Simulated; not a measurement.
# Te2I4Cl4O6, a composed functional: a self-consistent calculation at fixed positions

Program: an electronic-structure code (development build), plane waves with its own PAW datasets. The cell is a known structure type with other elements put in, then strained and with its atoms displaced. It was generated, and needn't be a real material.

## Input

Lengths are in Å, energies in eV and positions fractional. Keys for the starting density, mixing and convergence are left out.

```yaml
crystal:
  lattice:
    - [6.757475, 0.003383, -0.002151]
    - [0.883225, 6.847695, 0.007199]
    - [3.069671, 2.789061, 7.363309]
  atoms:
    - { symbol: Te, position: [0.234052, 0.246849, 0.757257] }
    - { symbol: Te, position: [0.775954, 0.763824, 0.241667] }
    - { symbol: I, position: [0.725813, 0.549477, 0.72551] }
    - { symbol: I, position: [0.272175, 0.43945, 0.272959] }
    - { symbol: I, position: [0.276286, 0.823133, 0.536286] }
    - { symbol: I, position: [0.72863, 0.180077, 0.453377] }
    - { symbol: Cl, position: [0.160575, 0.072601, 0.236705] }
    - { symbol: Cl, position: [0.831556, 0.917996, 0.760728] }
    - { symbol: Cl, position: [0.693316, 0.314687, 0.084308] }
    - { symbol: Cl, position: [0.305878, 0.694295, 0.918066] }
    - { symbol: O, position: [0.518805, 0.333629, 0.697595] }
    - { symbol: O, position: [0.482629, 0.664403, 0.298617] }
    - { symbol: O, position: [0.332929, 0.152054, 0.54631] }
    - { symbol: O, position: [0.688208, 0.834702, 0.450449] }
    - { symbol: O, position: [0.090542, 0.493543, 0.642389] }
    - { symbol: O, position: [0.91608, 0.498564, 0.345232] }
kpoints:
  mp_grid: { grid: [3, 3, 3], shift: [0.0, 0.0, 0.0] }
magnetization:
  spin_polarized: false
scf:
  occupations: { method: fermi_dirac }
  lower_state_search: "off"
hamiltonian:
  pseudopotentials: { kind: paw }
  xc:
    exchange: { pbe: { weight: 1.0, kappa: 0.652, mu: 0.191 } }
    correlation: pbe
basis:
  ecutwfc: 420
```

## Result

- Free energy: -51496.9106 eV per cell, -3218.5569 eV per atom (its zero depends on the PAW datasets)
- Energy extrapolated to zero smearing: -51496.7333 eV per cell
- Valence electrons: 164
- k-points at the start of the run: 14
- Spin: not polarised

Electrons near each atom are the smooth valence density's integral over a sphere (radii in Å: Te 1.40, I 1.40, Cl 1.28, O 0.95). The spheres may overlap, only waves up to 11 Å⁻¹ are summed, and the values aren't ionic charges.

| Atom | Electrons |
|---|---|
| Te 1 | 14.40 |
| Te 2 | 14.41 |
| I 3 | 14.84 |
| I 4 | 14.84 |
| I 5 | 14.83 |
| I 6 | 14.83 |
| Cl 7 | 6.12 |
| Cl 8 | 6.12 |
| Cl 9 | 6.09 |
| Cl 10 | 6.09 |
| O 11 | 5.61 |
| O 12 | 5.54 |
| O 13 | 5.58 |
| O 14 | 5.65 |
| O 15 | 5.59 |
| O 16 | 5.58 |

Long-wave Fourier components of the smooth valence density, as its integral over the cell times exp(-iG·r), in electrons:

| h k l | d, Å | Re | Im |
|---|---|---|---|
| 0 0 1 | 7.361 | -42.0 | -1.46 |
| 0 1 0 | 6.401 | -18.0 | -0.70 |
| 1 0 0 | 6.296 | -9.60 | 0.24 |
| 0 1 1 | 5.999 | 3.05 | -0.82 |
| 1 0 1 | 5.883 | 11.6 | -1.60 |
| 1 1 1 | 5.085 | 12.7 | -0.31 |
| 1 -1 0 | 4.509 | 13.2 | -0.62 |
| 1 1 0 | 4.469 | -9.38 | 0.75 |
| 0 1 -1 | 4.155 | -17.6 | 1.19 |
| 1 0 -1 | 4.136 | -2.74 | 1.36 |
| 1 1 2 | 3.947 | 31.2 | -0.68 |
| 1 -1 -1 | 3.853 | -5.02 | 0.15 |
| 1 -1 1 | 3.837 | 34.8 | 0.16 |
| 0 1 2 | 3.832 | 28.0 | 2.36 |

This state isn't known to be the ground state.
